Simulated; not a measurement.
# Pd2Cu2S10Rb2, revPBE: a self-consistent calculation at fixed positions

Program: an electronic-structure code (development build), plane waves with its own PAW datasets. The cell is a known structure type with other elements put in, then strained and with its atoms displaced. It was generated, and needn't be a real material.

## Input

Lengths are in Å, energies in eV and positions fractional. Keys for the starting density, mixing and convergence are left out.

```yaml
crystal:
  lattice:
    - [5.98193, -0.002751, 0.052192]
    - [-0.003197, 6.89131, 0.06227]
    - [-1.756459, 0.076138, 8.410639]
  atoms:
    - { symbol: Pd, position: [0.501966, 0.004427, 0.502313] }
    - { symbol: Pd, position: [0.508177, 0.497808, 0.499772] }
    - { symbol: Cu, position: [0.111721, 0.262108, 0.617595] }
    - { symbol: Cu, position: [0.910432, 0.749673, 0.395836] }
    - { symbol: S, position: [0.73837, 0.250734, 0.622613] }
    - { symbol: S, position: [0.281084, 0.745425, 0.385714] }
    - { symbol: S, position: [0.718349, 0.255873, 0.901693] }
    - { symbol: S, position: [0.302289, 0.741677, 0.109168] }
    - { symbol: S, position: [0.041384, 0.751346, 0.654661] }
    - { symbol: S, position: [0.969809, 0.24598, 0.334006] }
    - { symbol: S, position: [0.319961, 0.988702, 0.712663] }
    - { symbol: S, position: [0.694185, 0.485809, 0.27834] }
    - { symbol: S, position: [0.666012, 0.00825, 0.294377] }
    - { symbol: S, position: [0.290383, 0.510631, 0.688665] }
    - { symbol: Rb, position: [0.239619, 0.248945, 0.055287] }
    - { symbol: Rb, position: [0.755689, 0.741678, 0.941046] }
kpoints:
  mp_grid: { grid: [3, 3, 2], shift: [0.0, 0.5, 0.0] }
magnetization:
  spin_polarized: false
scf:
  occupations: { method: cold, width: 0.1642 }
  lower_state_search: "off"
hamiltonian:
  pseudopotentials: { kind: paw }
  xc: revpbe
basis:
  ecutwfc: 420
```

## Result

- Free energy: -42808.3955 eV per cell, -2675.5247 eV per atom (its zero depends on the PAW datasets)
- Energy extrapolated to zero smearing: -42808.3955 eV per cell
- Valence electrons: 152
- k-points at the start of the run: 10
- Spin: not polarised

Electrons near each atom are the smooth valence density's integral over a sphere (radii in Å: Pd 1.40, Cu 1.40, S 1.32, Rb 1.40). The spheres may overlap, only waves up to 11 Å⁻¹ are summed, and the values aren't ionic charges.

| Atom | Electrons |
|---|---|
| Pd 1 | 17.66 |
| Pd 2 | 17.61 |
| Cu 3 | 19.01 |
| Cu 4 | 18.83 |
| S 5 | 5.43 |
| S 6 | 5.45 |
| S 7 | 5.12 |
| S 8 | 5.12 |
| S 9 | 5.35 |
| S 10 | 5.19 |
| S 11 | 5.35 |
| S 12 | 5.27 |
| S 13 | 5.35 |
| S 14 | 5.60 |
| Rb 15 | 7.48 |
| Rb 16 | 7.47 |

Long-wave Fourier components of the smooth valence density, as its integral over the cell times exp(-iG·r), in electrons:

| h k l | d, Å | Re | Im |
|---|---|---|---|
| 0 0 1 | 8.425 | -57.5 | 1.02 |
| 0 1 0 | 6.891 | -2.19 | -0.73 |
| 1 0 0 | 5.866 | -4.69 | -1.32 |
| 0 1 1 | 5.381 | 20.9 | -1.50 |
| 1 0 -1 | 5.328 | -8.49 | 0.28 |
| 0 1 -1 | 5.287 | -19.6 | -0.68 |
| 1 1 0 | 4.473 | -15.0 | 0.79 |
| 1 -1 0 | 4.461 | 10.7 | -0.80 |
| 1 0 1 | 4.425 | 19.5 | 2.08 |
| 1 -1 -1 | 4.234 | 7.19 | 0.87 |
| 0 0 2 | 4.212 | 29.3 | -2.09 |
| 1 1 -1 | 4.197 | -3.97 | -1.25 |
| 1 0 -2 | 3.792 | 12.5 | 0.72 |
| 1 1 1 | 3.743 | 13.4 | -6.36 |

This state isn't known to be the ground state.
